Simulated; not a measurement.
# Ge5Ca10, PBE: a self-consistent calculation at fixed positions

Program: an electronic-structure code (development build), plane waves with its own PAW datasets. The cell is a crystal's, with a point defect. It was generated, and needn't be a real material.

## Input

Lengths are in Å, energies in eV and positions fractional. Keys for the starting density, mixing and convergence are left out.

```yaml
crystal:
  lattice:
    - [-0.057102, 7.474391, 0.000502]
    - [7.745283, -0.057102, -0.06047]
    - [3.902421, 3.708161, -7.182286]
  atoms:
    - { symbol: Ge, position: [0.25273, 0.248121, 0.503813] }
    - { symbol: Ge, position: [0.756851, 0.752423, 0.496495] }
    - { symbol: Ca, position: [0.823748, 0.327679, 0.714739] }
    - { symbol: Ca, position: [0.322579, 0.456879, 0.719701] }
    - { symbol: Ca, position: [0.459277, 0.954375, 0.718703] }
    - { symbol: Ca, position: [0.963241, 0.818418, 0.720088] }
    - { symbol: Ca, position: [0.678728, 0.544015, 0.281798] }
    - { symbol: Ca, position: [0.187398, 0.68385, 0.278554] }
    - { symbol: Ca, position: [0.044141, 0.186071, 0.279788] }
    - { symbol: Ca, position: [0.535044, 0.042046, 0.275756] }
    - { symbol: Ge, position: [0.873353, 0.377661, 0.011322] }
    - { symbol: Ge, position: [0.121674, 0.615877, 0.994842] }
    - { symbol: Ge, position: [0.620728, 0.885901, 0.995951] }
    - { symbol: Ca, position: [0.001708, 0.008945, 0.999398] }
    - { symbol: Ca, position: [0.495659, 0.490913, 0.013677] }
kpoints:
  mp_grid: { grid: [3, 3, 3], shift: [0.0, 0.5, 0.5] }
magnetization:
  spin_polarized: false
scf:
  occupations: { method: fermi_dirac }
  lower_state_search: "off"
hamiltonian:
  pseudopotentials: { kind: paw }
  xc: pbe
basis:
  ecutwfc: 420
```

## Result

- Free energy: -39651.3226 eV per cell, -2643.4215 eV per atom (its zero depends on the PAW datasets)
- Energy extrapolated to zero smearing: -39651.2091 eV per cell
- Valence electrons: 170
- k-points at the start of the run: 14
- Spin: not polarised

Electrons near each atom are the smooth valence density's integral over a sphere (radii in Å: Ge 1.40, Ca 1.40). The spheres may overlap, only waves up to 11 Å⁻¹ are summed, and the values aren't ionic charges.

| Atom | Electrons |
|---|---|
| Ge 1 | 12.86 |
| Ge 2 | 12.85 |
| Ca 3 | 8.45 |
| Ca 4 | 8.44 |
| Ca 5 | 8.45 |
| Ca 6 | 8.48 |
| Ca 7 | 8.48 |
| Ca 8 | 8.45 |
| Ca 9 | 8.46 |
| Ca 10 | 8.45 |
| Ge 11 | 13.11 |
| Ge 12 | 13.09 |
| Ge 13 | 13.00 |
| Ca 14 | 8.50 |
| Ca 15 | 8.51 |

Long-wave Fourier components of the smooth valence density, as its integral over the cell times exp(-iG·r), in electrons:

| h k l | d, Å | Re | Im |
|---|---|---|---|
| 0 0 1 | 7.152 | 17.3 | -0.98 |
| 0 1 1 | 6.856 | -9.98 | 8.31 |
| 0 1 0 | 6.765 | -9.41 | 7.64 |
| 1 0 1 | 6.624 | 9.42 | 9.58 |
| 1 0 0 | 6.624 | 8.85 | 8.01 |
| 1 -1 0 | 5.418 | 3.46 | 11.8 |
| 1 1 1 | 5.338 | 14.3 | -0.42 |
| 1 -1 -1 | 4.342 | -31.3 | 12.8 |
| 1 1 2 | 4.301 | -21.4 | 0.45 |
| 1 -1 1 | 4.296 | -31.3 | 12.5 |
| 1 1 0 | 4.255 | -20.0 | 0.20 |
| 0 1 2 | 4.089 | -10.7 | 7.97 |
| 0 1 -1 | 4.031 | -6.99 | 5.53 |
| 1 0 2 | 4.020 | 8.91 | 8.68 |

This state isn't known to be the ground state.
